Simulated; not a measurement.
# Si4Nd2Cr2, PBE: a self-consistent calculation at fixed positions

Program: an electronic-structure code (development build), plane waves with its own PAW datasets. The cell is a known structure type with other elements put in, at an estimated volume. It was generated, and needn't be a real material.

## Input

Lengths are in Å, energies in eV and positions fractional. Keys for the starting density, mixing and convergence are left out.

```yaml
crystal:
  lattice:
    - [4.07540894, 0.0, 0.0]
    - [2.03770496, -8.21032051, 0.0]
    - [0.0, 0.0, -4.00582117]
  atoms:
    - { symbol: Si, position: [0.2638, 0.4724, 0.25] }
    - { symbol: Si, position: [0.7362, 0.5276, 0.75] }
    - { symbol: Nd, position: [0.1117, 0.7766, 0.75] }
    - { symbol: Nd, position: [0.8883, 0.2234, 0.25] }
    - { symbol: Si, position: [0.4456, 0.1088, 0.75] }
    - { symbol: Si, position: [0.5544, 0.8912, 0.25] }
    - { symbol: Cr, position: [0.6827, 0.6346, 0.25] }
    - { symbol: Cr, position: [0.3173, 0.3654, 0.75] }
kpoints:
  mp_grid: { grid: [5, 3, 5], shift: [0.5, 0.5, 0.0] }
magnetization:
  spin_polarized: true
scf:
  occupations: { method: fermi_dirac }
hamiltonian:
  pseudopotentials: { kind: paw }
  xc: pbe
basis:
  ecutwfc: 420
```

## Result

- Free energy: -23961.0787 eV per cell, -2995.1348 eV per atom (its zero depends on the PAW datasets)
- Energy extrapolated to zero smearing: -23960.8966 eV per cell
- Valence electrons: 72
- k-points at the start of the run: 24
- Spin: collinear
- Total spin moment of the cell: about 3.1 μB

Electrons near each atom are the smooth valence density's integral over a sphere (radii in Å: Si 1.40, Nd 1.40, Cr 1.40). The spheres may overlap, only waves up to 11 Å⁻¹ are summed, and the values aren't ionic charges. The spin moments are the program's own, from other spheres that don't overlap.

| Atom | Electrons | Spin moment, μB |
|---|---|---|
| Si 1 | 4.04 | -0.01 |
| Si 2 | 4.04 | -0.01 |
| Nd 3 | 11.68 | 3.04 |
| Nd 4 | 11.68 | 3.04 |
| Si 5 | 3.62 | 0.00 |
| Si 6 | 3.62 | 0.00 |
| Cr 7 | 14.26 | -1.31 |
| Cr 8 | 14.26 | -1.31 |

Long-wave Fourier components of the smooth valence density, as its integral over the cell times exp(-iG·r), in electrons:

| h k l | d, Å | Re | Im |
|---|---|---|---|
| 0 1 0 | 8.210 | -14.8 | 0.00 |
| 0 2 0 | 4.105 | -15.3 | 0.00 |
| 1 0 0 | 3.955 | 0.27 | 0.00 |
| 1 1 0 | 3.955 | 0.28 | 0.00 |
| 0 1 1 | 3.600 | 1.50 | 0.00 |
| 0 1 -1 | 3.600 | -1.50 | 0.00 |
| 1 2 0 | 3.269 | 11.1 | 0.00 |
| 1 -1 0 | 3.269 | 11.1 | 0.00 |
| 0 2 1 | 2.867 | -19.6 | 0.00 |
| 0 2 -1 | 2.867 | 19.6 | 0.00 |
| 1 0 1 | 2.815 | 23.0 | 0.00 |
| 1 0 -1 | 2.815 | -23.0 | 0.00 |
| 1 1 1 | 2.815 | -23.0 | 0.00 |
| 1 1 -1 | 2.815 | 23.0 | 0.00 |

This state isn't known to be the ground state. An open f shell has many self-consistent states, and a run often ends in a higher one.
